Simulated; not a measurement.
# CsF6Bi, a composed functional: a self-consistent calculation at fixed positions

Program: an electronic-structure code (development build), plane waves with its own PAW datasets. The cell matches entry 1527499 of the Crystallography Open Database, at 1.010 times its volume per atom.

## Input

Lengths are in Å, energies in eV and positions fractional. Keys for the starting density, mixing and convergence are left out.

```yaml
crystal:
  lattice:
    - [3.978183, 2.296801, 2.76717]
    - [-3.978183, 2.296801, 2.76717]
    - [0.0, -4.593613, 2.76717]
  atoms:
    - { symbol: Cs, position: [0.5, 0.5, 0.5] }
    - { symbol: F, position: [0.716, 0.789, 0.103] }
    - { symbol: F, position: [0.103, 0.716, 0.789] }
    - { symbol: F, position: [0.789, 0.103, 0.716] }
    - { symbol: F, position: [0.284, 0.211, 0.897] }
    - { symbol: F, position: [0.897, 0.284, 0.211] }
    - { symbol: F, position: [0.211, 0.897, 0.284] }
    - { symbol: Bi, position: [0.0, 0.0, 0.0] }
kpoints:
  mp_grid: { grid: [4, 4, 4], shift: [0.5, 0.5, 0.5] }
magnetization:
  spin_polarized: false
scf:
  occupations: { method: fermi_dirac }
  lower_state_search: "off"
hamiltonian:
  pseudopotentials: { kind: paw }
  xc:
    exchange: { pbe: { weight: 1.0, kappa: 0.475, mu: 0.1002 } }
    correlation: pbe
basis:
  ecutwfc: 420
```

## Result

- Free energy: -22501.0536 eV per cell, -2812.6317 eV per atom (its zero depends on the PAW datasets)
- Energy extrapolated to zero smearing: -22501.0536 eV per cell
- Valence electrons: 66
- k-points at the start of the run: 12
- Spin: not polarised

Electrons near each atom are the smooth valence density's integral over a sphere (radii in Å: Cs 1.40, F 0.96, Bi 1.40). The spheres may overlap, only waves up to 11 Å⁻¹ are summed, and the values aren't ionic charges.

| Atom | Electrons |
|---|---|
| Cs 1 | 6.67 |
| F 2 | 6.69 |
| F 3 | 6.69 |
| F 4 | 6.69 |
| F 5 | 6.69 |
| F 6 | 6.69 |
| F 7 | 6.69 |
| Bi 8 | 13.65 |

Long-wave Fourier components of the smooth valence density, as its integral over the cell times exp(-iG·r), in electrons:

| h k l | d, Å | Re | Im |
|---|---|---|---|
| 0 1 0 | 5.302 | 16.2 | 0.00 |
| 0 0 1 | 5.302 | 16.2 | 0.00 |
| 1 0 0 | 5.302 | 16.2 | 0.00 |
| 0 1 -1 | 3.978 | 11.3 | 0.00 |
| 1 0 -1 | 3.978 | 11.3 | 0.00 |
| 1 -1 0 | 3.978 | 11.3 | 0.00 |
| 0 1 1 | 3.555 | 15.3 | 0.00 |
| 1 1 0 | 3.555 | 15.3 | 0.00 |
| 1 0 1 | 3.555 | 15.3 | 0.00 |
| 1 1 -1 | 3.182 | 11.7 | 0.00 |
| 1 -1 1 | 3.182 | 11.7 | 0.00 |
| 1 -1 -1 | 3.182 | 11.7 | 0.00 |
| 1 1 1 | 2.767 | -19.7 | 0.00 |
| 0 2 0 | 2.651 | -6.36 | 0.00 |

This state isn't known to be the ground state.
